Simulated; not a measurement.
# Pd3Gd3Mg3, PBE: a self-consistent calculation at fixed positions

Program: an electronic-structure code (development build), plane waves with its own PAW datasets. The cell matches entry 1537261 of the Crystallography Open Database, at 0.999 times its volume per atom.

## Input

Lengths are in Å, energies in eV and positions fractional. Keys for the starting density, mixing and convergence are left out.

```yaml
crystal:
  lattice:
    - [7.498955, 0.0, 0.0]
    - [-3.749478, 6.494289, 0.0]
    - [0.0, 0.0, 4.039898]
  atoms:
    - { symbol: Pd, position: [0.3333, 0.6667, 0.5] }
    - { symbol: Pd, position: [0.6667, 0.3333, 0.5] }
    - { symbol: Gd, position: [0.41365, 0.0, 0.0] }
    - { symbol: Gd, position: [0.58635, 0.58635, 0.0] }
    - { symbol: Gd, position: [0.0, 0.41365, 0.0] }
    - { symbol: Pd, position: [0.0, 0.0, 0.0] }
    - { symbol: Mg, position: [0.7574, 0.0, 0.5] }
    - { symbol: Mg, position: [0.2426, 0.2426, 0.5] }
    - { symbol: Mg, position: [0.0, 0.7574, 0.5] }
kpoints:
  mp_grid: { grid: [3, 3, 5], shift: [0.0, 0.0, 0.5] }
magnetization:
  spin_polarized: false
scf:
  occupations: { method: fermi_dirac }
  lower_state_search: "off"
hamiltonian:
  pseudopotentials: { kind: paw }
  xc: pbe
basis:
  ecutwfc: 420
```

## Result

- Free energy: -54671.6497 eV per cell, -6074.6277 eV per atom (its zero depends on the PAW datasets)
- Energy extrapolated to zero smearing: -54670.3249 eV per cell
- Valence electrons: 138
- k-points at the start of the run: 12
- Spin: not polarised

Electrons near each atom are the smooth valence density's integral over a sphere (radii in Å: Pd 1.40, Gd 1.40, Mg 1.40). The spheres may overlap, only waves up to 11 Å⁻¹ are summed, and the values aren't ionic charges.

| Atom | Electrons |
|---|---|
| Pd 1 | 17.32 |
| Pd 2 | 17.32 |
| Gd 3 | 15.85 |
| Gd 4 | 15.85 |
| Gd 5 | 15.85 |
| Pd 6 | 17.37 |
| Mg 7 | 9.06 |
| Mg 8 | 9.07 |
| Mg 9 | 9.06 |

Long-wave Fourier components of the smooth valence density, as its integral over the cell times exp(-iG·r), in electrons:

| h k l | d, Å | Re | Im |
|---|---|---|---|
| 0 1 0 | 6.494 | -1.23 | 0.00 |
| 1 0 0 | 6.494 | -1.23 | 0.00 |
| 1 -1 0 | 6.494 | -1.25 | 0.00 |
| 0 0 1 | 4.040 | 0.75 | 0.00 |
| 1 1 0 | 3.749 | 18.2 | -8.88 |
| 2 -1 0 | 3.749 | 18.2 | 8.88 |
| 1 -2 0 | 3.749 | 18.2 | -8.88 |
| 0 1 1 | 3.430 | 9.18 | 0.00 |
| 0 1 -1 | 3.430 | 9.18 | 0.00 |
| 1 0 1 | 3.430 | 9.18 | 0.00 |
| 1 0 -1 | 3.430 | 9.18 | 0.00 |
| 1 -1 1 | 3.430 | 9.20 | 0.00 |
| 1 -1 -1 | 3.430 | 9.20 | 0.00 |
| 0 2 0 | 3.247 | 14.4 | 0.00 |

This state isn't known to be the ground state.
